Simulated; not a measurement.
# Br4S4Tl4, r2SCAN: a self-consistent calculation at fixed positions

Program: an electronic-structure code (development build), plane waves with its own PAW datasets. The cell is a known structure type with other elements put in, at an estimated volume. It was generated, and needn't be a real material.

## Input

Lengths are in Å, energies in eV and positions fractional. Keys for the starting density, mixing and convergence are left out.

```yaml
crystal:
  lattice:
    - [8.174022, 0.0, 0.0]
    - [0.0, 9.695282, 0.0]
    - [0.0, 0.0, 3.932087]
  atoms:
    - { symbol: Br, position: [0.5132, 0.8232, 0.25] }
    - { symbol: Br, position: [0.4868, 0.1768, 0.75] }
    - { symbol: Br, position: [0.0132, 0.6768, 0.25] }
    - { symbol: Br, position: [0.9868, 0.3232, 0.75] }
    - { symbol: S, position: [0.837, 0.0482, 0.25] }
    - { symbol: S, position: [0.163, 0.9518, 0.75] }
    - { symbol: S, position: [0.337, 0.4518, 0.25] }
    - { symbol: S, position: [0.663, 0.5482, 0.75] }
    - { symbol: Tl, position: [0.1231, 0.1321, 0.25] }
    - { symbol: Tl, position: [0.8769, 0.8679, 0.75] }
    - { symbol: Tl, position: [0.6231, 0.3679, 0.25] }
    - { symbol: Tl, position: [0.3769, 0.6321, 0.75] }
kpoints:
  mp_grid: { grid: [3, 2, 5], shift: [0.0, 0.0, 0.5] }
magnetization:
  spin_polarized: false
scf:
  occupations: { method: gaussian, width: 0.0759 }
  lower_state_search: "off"
hamiltonian:
  pseudopotentials: { kind: paw }
  xc: r2scan
basis:
  ecutwfc: 500
```

## Result

- Free energy: -60629.8510 eV per cell, -5052.4876 eV per atom (its zero depends on the PAW datasets)
- Energy extrapolated to zero smearing: -60629.8494 eV per cell
- Valence electrons: 104
- k-points at the start of the run: 12
- Spin: not polarised

Electrons near each atom are the smooth valence density's integral over a sphere (radii in Å: Br 1.40, S 1.32, Tl 1.40). The spheres may overlap, only waves up to 11 Å⁻¹ are summed, and the values aren't ionic charges.

| Atom | Electrons |
|---|---|
| Br 1 | 6.02 |
| Br 2 | 6.02 |
| Br 3 | 6.02 |
| Br 4 | 6.02 |
| S 5 | 5.27 |
| S 6 | 5.27 |
| S 7 | 5.27 |
| S 8 | 5.27 |
| Tl 9 | 11.20 |
| Tl 10 | 11.20 |
| Tl 11 | 11.20 |
| Tl 12 | 11.20 |

Long-wave Fourier components of the smooth valence density, as its integral over the cell times exp(-iG·r), in electrons:

| h k l | d, Å | Re | Im |
|---|---|---|---|
| 1 1 0 | 6.249 | 20.7 | 0.00 |
| 1 -1 0 | 6.249 | 20.7 | 0.00 |
| 0 2 0 | 4.848 | -0.98 | 0.00 |
| 1 2 0 | 4.170 | -18.4 | 0.00 |
| 1 -2 0 | 4.170 | 18.4 | 0.00 |
| 2 0 0 | 4.087 | 11.1 | 0.00 |
| 2 1 0 | 3.766 | -18.7 | 0.00 |
| 2 -1 0 | 3.766 | 18.7 | 0.00 |
| 0 1 1 | 3.644 | -14.3 | 0.00 |
| 0 1 -1 | 3.644 | 14.3 | 0.00 |
| 1 1 1 | 3.328 | -3.80 | 0.00 |
| 1 1 -1 | 3.328 | 3.80 | 0.00 |
| 1 -1 1 | 3.328 | -3.80 | 0.00 |
| 1 -1 -1 | 3.328 | 3.80 | 0.00 |

This state isn't known to be the ground state.
